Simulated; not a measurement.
# Er2F2Cl2, HSE06: a self-consistent calculation at fixed positions

Program: an electronic-structure code (development build), plane waves with its own PAW datasets. The cell is a known structure type with other elements put in, at an estimated volume. It was generated, and needn't be a real material.

## Input

Lengths are in Å, energies in eV and positions fractional. Keys for the starting density, mixing and convergence are left out.

```yaml
crystal:
  lattice:
    - [4.000804, 0.0, 0.0]
    - [0.0, 4.000804, 0.0]
    - [0.0, 0.0, 6.746939]
  atoms:
    - { symbol: Er, position: [0.25, 0.25, 0.2015] }
    - { symbol: Er, position: [0.75, 0.75, 0.7985] }
    - { symbol: F, position: [0.75, 0.25, 0.0] }
    - { symbol: F, position: [0.25, 0.75, 0.0] }
    - { symbol: Cl, position: [0.25, 0.25, 0.6429] }
    - { symbol: Cl, position: [0.75, 0.75, 0.3571] }
kpoints:
  mp_grid: { grid: [3, 3, 2], shift: [0, 0, 0] }
magnetization:
  spin_polarized: false
scf:
  occupations: { method: fermi_dirac }
hamiltonian:
  pseudopotentials: { kind: paw }
  xc: hse06
basis:
  ecutwfc: 420
```

## Result

The hybrid ran on the mesh above. Its free energy and density were then corrected to a 5×5×3 mesh, by adding the change that a PBE run showed between the two meshes.

- Free energy: -27958.6564 eV per cell, -4659.7761 eV per atom (its zero depends on the PAW datasets)
- Valence electrons: 72
- k-points at the start of the run: 6
- Spin: not polarised

Electrons near each atom are the smooth valence density's integral over a sphere (radii in Å: Er 1.40, F 0.96, Cl 1.28). The spheres may overlap, only waves up to 11 Å⁻¹ are summed, and the values aren't ionic charges.

| Atom | Electrons |
|---|---|
| Er 1 | 20.03 |
| Er 2 | 20.03 |
| F 3 | 6.78 |
| F 4 | 6.78 |
| Cl 5 | 6.30 |
| Cl 6 | 6.30 |

Long-wave Fourier components of the smooth valence density, as its integral over the cell times exp(-iG·r), in electrons:

| h k l | d, Å | Re | Im |
|---|---|---|---|
| 0 0 1 | 6.747 | 17.7 | 0.00 |
| 0 1 1 | 3.441 | -23.7 | 0.00 |
| 0 1 -1 | 3.441 | 23.7 | 0.00 |
| 1 0 1 | 3.441 | -23.7 | 0.00 |
| 1 0 -1 | 3.441 | 23.7 | 0.00 |
| 0 0 2 | 3.373 | -15.9 | 0.00 |
| 1 1 0 | 2.829 | -24.2 | 0.00 |
| 1 -1 0 | 2.829 | 24.2 | 0.00 |
| 1 1 1 | 2.609 | 5.69 | 0.00 |
| 1 1 -1 | 2.609 | 5.69 | 0.00 |
| 1 -1 1 | 2.609 | -5.69 | 0.00 |
| 1 -1 -1 | 2.609 | -5.69 | 0.00 |
| 0 1 2 | 2.579 | -20.6 | 0.00 |
| 0 1 -2 | 2.579 | 20.6 | 0.00 |

This state isn't known to be the ground state.
